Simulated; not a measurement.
# TlBiIr2, r2SCAN with spin-orbit coupling: a self-consistent calculation at fixed positions

Program: an electronic-structure code (development build), plane waves with its own PAW datasets. The cell is a known structure type with other elements put in, then strained and with its atoms displaced. It was generated, and needn't be a real material.

## Input

Lengths are in Å, energies in eV and positions fractional. Keys for the starting density, mixing and convergence are left out.

```yaml
crystal:
  lattice:
    - [2.150226, 3.530206, -0.013387]
    - [-2.038711, 3.465822, 0.039151]
    - [-0.130502, -2.305584, 6.726266]
  atoms:
    - { symbol: Tl, position: [0.425687, 0.518031, 0.492083] }
    - { symbol: Bi, position: [0.993392, 0.083022, 0.032826] }
    - { symbol: Ir, position: [0.250204, 0.178548, 0.794085], spin: 1, spin_axis: [-0.01835, -0.3242, 0.94581] }
    - { symbol: Ir, position: [0.750191, 0.694809, 0.177249], spin: 1, spin_axis: [-0.01835, -0.3242, 0.94581] }
kpoints:
  mp_grid: { grid: [5, 5, 3], shift: [0.5, 0.0, 0.0] }
magnetization:
  noncollinear: true
  spin_orbit: true
scf:
  occupations: { method: fermi_dirac }
hamiltonian:
  pseudopotentials: { kind: paw_fr }
  xc: r2scan
basis:
  ecutwfc: 500
```

## Result

- Free energy: -47645.4022 eV per cell, -11911.3506 eV per atom (its zero depends on the PAW datasets)
- Energy extrapolated to zero smearing: -47645.3506 eV per cell
- Valence electrons: 62
- k-points at the start of the run: 75
- Spin: spinor wavefunctions, with every site's spin moment under 0.01 μB

Electrons near each atom are the smooth valence density's integral over a sphere (radii in Å: Tl 1.40, Bi 1.40, Ir 1.40). The spheres may overlap, only waves up to 11 Å⁻¹ are summed, and the values aren't ionic charges.

| Atom | Electrons |
|---|---|
| Tl 1 | 11.20 |
| Bi 2 | 13.42 |
| Ir 3 | 15.82 |
| Ir 4 | 16.17 |

Long-wave Fourier components of the smooth valence density, as its integral over the cell times exp(-iG·r), in electrons:

| h k l | d, Å | Re | Im |
|---|---|---|---|
| 0 0 1 | 6.733 | 12.3 | -2.20 |
| 1 0 0 | 3.573 | 2.10 | -3.23 |
| 0 1 0 | 3.506 | 1.00 | -3.10 |
| 1 0 -1 | 3.447 | -5.01 | 7.39 |
| 1 1 -1 | 3.441 | -7.64 | -7.63 |
| 0 0 2 | 3.366 | -0.34 | -5.71 |
| 0 1 -1 | 3.316 | -3.23 | -10.1 |
| 1 1 0 | 3.313 | -5.23 | -9.93 |
| 0 1 1 | 2.937 | 28.8 | 3.31 |
| 1 0 1 | 2.928 | 31.5 | 3.62 |
| 1 1 -2 | 2.864 | 26.8 | 4.11 |
| 1 0 -2 | 2.731 | -11.5 | 3.11 |
| 1 1 1 | 2.655 | -5.01 | -9.26 |
| 0 1 -2 | 2.629 | -11.1 | -2.24 |

This state isn't known to be the ground state.
